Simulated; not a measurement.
# Hf4Pb2P4, PBE: a self-consistent calculation at fixed positions

Program: an electronic-structure code (development build), plane waves with its own PAW datasets. The cell is a known structure type with other elements put in, then strained and with its atoms displaced. It was generated, and needn't be a real material.

## Input

Lengths are in Å, energies in eV and positions fractional. Keys for the starting density, mixing and convergence are left out.

```yaml
crystal:
  lattice:
    - [3.356698, -0.021307, -0.020552]
    - [1.715781, -5.933282, 0.00879]
    - [0.071239, 0.037618, -11.493149]
  atoms:
    - { symbol: Hf, position: [0.231778, 0.548505, 0.751169] }
    - { symbol: Hf, position: [0.762866, 0.465196, 0.247286] }
    - { symbol: Hf, position: [0.002411, 0.994458, 0.993085] }
    - { symbol: Hf, position: [9.2e-05, 0.000752, 0.503883] }
    - { symbol: Pb, position: [0.467204, 0.037776, 0.75063] }
    - { symbol: Pb, position: [0.528619, 0.936937, 0.252206] }
    - { symbol: P, position: [0.217648, 0.590005, 0.957788] }
    - { symbol: P, position: [0.814283, 0.390085, 0.462542] }
    - { symbol: P, position: [0.813845, 0.381835, 0.046464] }
    - { symbol: P, position: [0.186907, 0.602124, 0.538516] }
kpoints:
  mp_grid: { grid: [6, 3, 2], shift: [0.5, 0.5, 0.0] }
magnetization:
  spin_polarized: false
scf:
  occupations: { method: fermi_dirac }
  lower_state_search: "off"
hamiltonian:
  pseudopotentials: { kind: paw }
  xc: pbe
basis:
  ecutwfc: 420
```

## Result

- Free energy: -89718.3195 eV per cell, -8971.8319 eV per atom (its zero depends on the PAW datasets)
- Energy extrapolated to zero smearing: -89718.2044 eV per cell
- Valence electrons: 152
- k-points at the start of the run: 18
- Spin: not polarised

Electrons near each atom are the smooth valence density's integral over a sphere (radii in Å: Hf 1.40, Pb 1.40, P 1.39). The spheres may overlap, only waves up to 11 Å⁻¹ are summed, and the values aren't ionic charges.

| Atom | Electrons |
|---|---|
| Hf 1 | 23.99 |
| Hf 2 | 24.02 |
| Hf 3 | 24.00 |
| Hf 4 | 24.03 |
| Pb 5 | 12.12 |
| Pb 6 | 12.12 |
| P 7 | 4.91 |
| P 8 | 4.96 |
| P 9 | 5.00 |
| P 10 | 4.96 |

Long-wave Fourier components of the smooth valence density, as its integral over the cell times exp(-iG·r), in electrons:

| h k l | d, Å | Re | Im |
|---|---|---|---|
| 0 0 1 | 11.492 | 0.38 | 1.62 |
| 0 1 0 | 5.922 | 11.5 | 3.68 |
| 0 0 2 | 5.746 | -9.93 | 0.62 |
| 0 1 -1 | 5.279 | 6.30 | -2.05 |
| 0 1 1 | 5.250 | -7.61 | 2.94 |
| 0 1 -2 | 4.138 | 54.8 | -4.52 |
| 0 1 2 | 4.110 | 53.4 | -1.49 |
| 0 0 3 | 3.831 | -1.81 | 3.93 |
| 1 1 0 | 3.240 | 28.7 | -1.39 |
| 0 1 -3 | 3.226 | 0.99 | -1.82 |
| 1 0 0 | 3.218 | 26.7 | -0.57 |
| 0 1 3 | 3.207 | 2.36 | 3.65 |
| 1 1 1 | 3.127 | -38.6 | 2.19 |
| 1 0 1 | 3.110 | 39.9 | 1.49 |

This state isn't known to be the ground state.
